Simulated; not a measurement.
# Sc2Ag2, PBE: a self-consistent calculation at fixed positions

Program: an electronic-structure code (development build), plane waves with its own PAW datasets. The cell is a known structure type with other elements put in, then strained and with its atoms displaced. It was generated, and needn't be a real material.

## Input

Lengths are in Å, energies in eV and positions fractional. Keys for the starting density, mixing and convergence are left out.

```yaml
crystal:
  lattice:
    - [0.051264, 3.426836, 3.412124]
    - [3.205117, 0.150657, 3.31273]
    - [3.316602, 3.438928, 0.039172]
  atoms:
    - { symbol: Sc, position: [0.29529, 0.20909, 0.21503] }
    - { symbol: Sc, position: [0.703561, 0.790071, 0.764864] }
    - { symbol: Ag, position: [0.94668, 0.022528, 0.997748] }
    - { symbol: Ag, position: [0.527302, 0.480371, 0.449116] }
kpoints:
  mp_grid: { grid: [5, 5, 5], shift: [0.0, 0.0, 0.0] }
magnetization:
  spin_polarized: false
scf:
  occupations: { method: gaussian, width: 0.02 }
  lower_state_search: "off"
hamiltonian:
  pseudopotentials: { kind: paw }
  xc: pbe
basis:
  ecutwfc: 420
```

## Result

- Free energy: -19452.7195 eV per cell, -4863.1799 eV per atom (its zero depends on the PAW datasets)
- Energy extrapolated to zero smearing: -19452.7189 eV per cell
- Valence electrons: 60
- k-points at the start of the run: 63
- Spin: not polarised

Electrons near each atom are the smooth valence density's integral over a sphere (radii in Å: Sc 1.40, Ag 1.40). The spheres may overlap, only waves up to 11 Å⁻¹ are summed, and the values aren't ionic charges.

| Atom | Electrons |
|---|---|
| Sc 1 | 9.70 |
| Sc 2 | 9.70 |
| Ag 3 | 18.32 |
| Ag 4 | 18.33 |

Long-wave Fourier components of the smooth valence density, as its integral over the cell times exp(-iG·r), in electrons:

| h k l | d, Å | Re | Im |
|---|---|---|---|
| 1 1 1 | 3.913 | -1.67 | -1.05 |
| 0 0 1 | 3.856 | 3.13 | -4.26 |
| 1 0 0 | 3.832 | -4.92 | 7.32 |
| 0 1 0 | 3.684 | 3.69 | -3.79 |
| 1 0 1 | 3.352 | 12.6 | 5.78 |
| 1 1 0 | 3.340 | 13.1 | 1.89 |
| 0 1 1 | 3.232 | 13.0 | 3.21 |
| 2 1 1 | 2.417 | 29.3 | 7.16 |
| 1 1 2 | 2.387 | 28.1 | 9.25 |
| 1 0 -1 | 2.346 | 27.4 | -2.09 |
| 0 1 -1 | 2.318 | 29.3 | -4.07 |
| 1 2 1 | 2.300 | 27.9 | 5.10 |
| 1 -1 0 | 2.271 | 26.1 | 1.66 |
| 2 1 2 | 2.063 | -0.65 | 1.06 |

This state isn't known to be the ground state.
